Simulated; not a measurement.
# Co2La2Ge2, ωPBEh: a self-consistent calculation at fixed positions

Program: an electronic-structure code (development build), plane waves with its own PAW datasets. The cell matches entry 1528194 of the Crystallography Open Database, at 0.990 times its volume per atom.

## Input

Lengths are in Å, energies in eV and positions fractional. Keys for the starting density, mixing and convergence are left out.

```yaml
crystal:
  lattice:
    - [4.17951, 0.0, 0.0]
    - [0.0, 4.17951, 0.0]
    - [0.0, 0.0, 7.003718]
  atoms:
    - { symbol: Co, position: [0.0, 0.0, 0.0], spin: 3.0 }
    - { symbol: Co, position: [0.5, 0.5, 0.0], spin: -3.0 }
    - { symbol: La, position: [0.0, 0.5, 0.33], spin: 0.0 }
    - { symbol: La, position: [0.5, 0.0, 0.67], spin: 0.0 }
    - { symbol: Ge, position: [0.0, 0.5, 0.83], spin: 0.0 }
    - { symbol: Ge, position: [0.5, 0.0, 0.17], spin: 0.0 }
kpoints:
  mp_grid: { grid: [4, 4, 3], shift: [0, 0, 0] }
magnetization:
  spin_polarized: true
scf:
  occupations: { method: fermi_dirac }
hamiltonian:
  pseudopotentials: { kind: paw }
  xc: wpbeh
basis:
  ecutwfc: 420
```

## Result

- Free energy: -31344.5449 eV per cell, -5224.0908 eV per atom (its zero depends on the PAW datasets)
- Energy extrapolated to zero smearing: -31344.5072 eV per cell
- Valence electrons: 84
- k-points at the start of the run: 12
- Spin: collinear
- Total spin moment of the cell: about -3.0 μB

Electrons near each atom are the smooth valence density's integral over a sphere (radii in Å: Co 1.39, La 1.40, Ge 1.40). The spheres may overlap, only waves up to 11 Å⁻¹ are summed, and the values aren't ionic charges. The spin moments are the program's own, from other spheres that don't overlap.

| Atom | Electrons | Spin moment, μB |
|---|---|---|
| Co 1 | 16.82 | -1.78 |
| Co 2 | 16.82 | -1.78 |
| La 3 | 8.27 | 0.11 |
| La 4 | 8.27 | 0.11 |
| Ge 5 | 13.34 | 0.00 |
| Ge 6 | 13.34 | 0.00 |

Long-wave Fourier components of the smooth valence density, as its integral over the cell times exp(-iG·r), in electrons:

| h k l | d, Å | Re | Im |
|---|---|---|---|
| 0 0 1 | 7.004 | 36.0 | 0.00 |
| 0 1 1 | 3.589 | 0.00 | -9.59 |
| 0 1 -1 | 3.589 | 0.00 | 9.59 |
| 1 0 1 | 3.589 | 0.00 | 9.59 |
| 1 0 -1 | 3.589 | 0.00 | -9.59 |
| 0 0 2 | 3.502 | 10.0 | 0.00 |
| 1 1 0 | 2.955 | -1.93 | 0.00 |
| 1 -1 0 | 2.955 | -1.93 | 0.00 |
| 1 1 1 | 2.723 | 18.3 | 0.00 |
| 1 1 -1 | 2.723 | 18.3 | 0.00 |
| 1 -1 1 | 2.723 | 18.3 | 0.00 |
| 1 -1 -1 | 2.723 | 18.3 | 0.00 |
| 0 1 2 | 2.684 | 0.00 | -20.6 |
| 0 1 -2 | 2.684 | 0.00 | 20.6 |

This state isn't known to be the ground state.
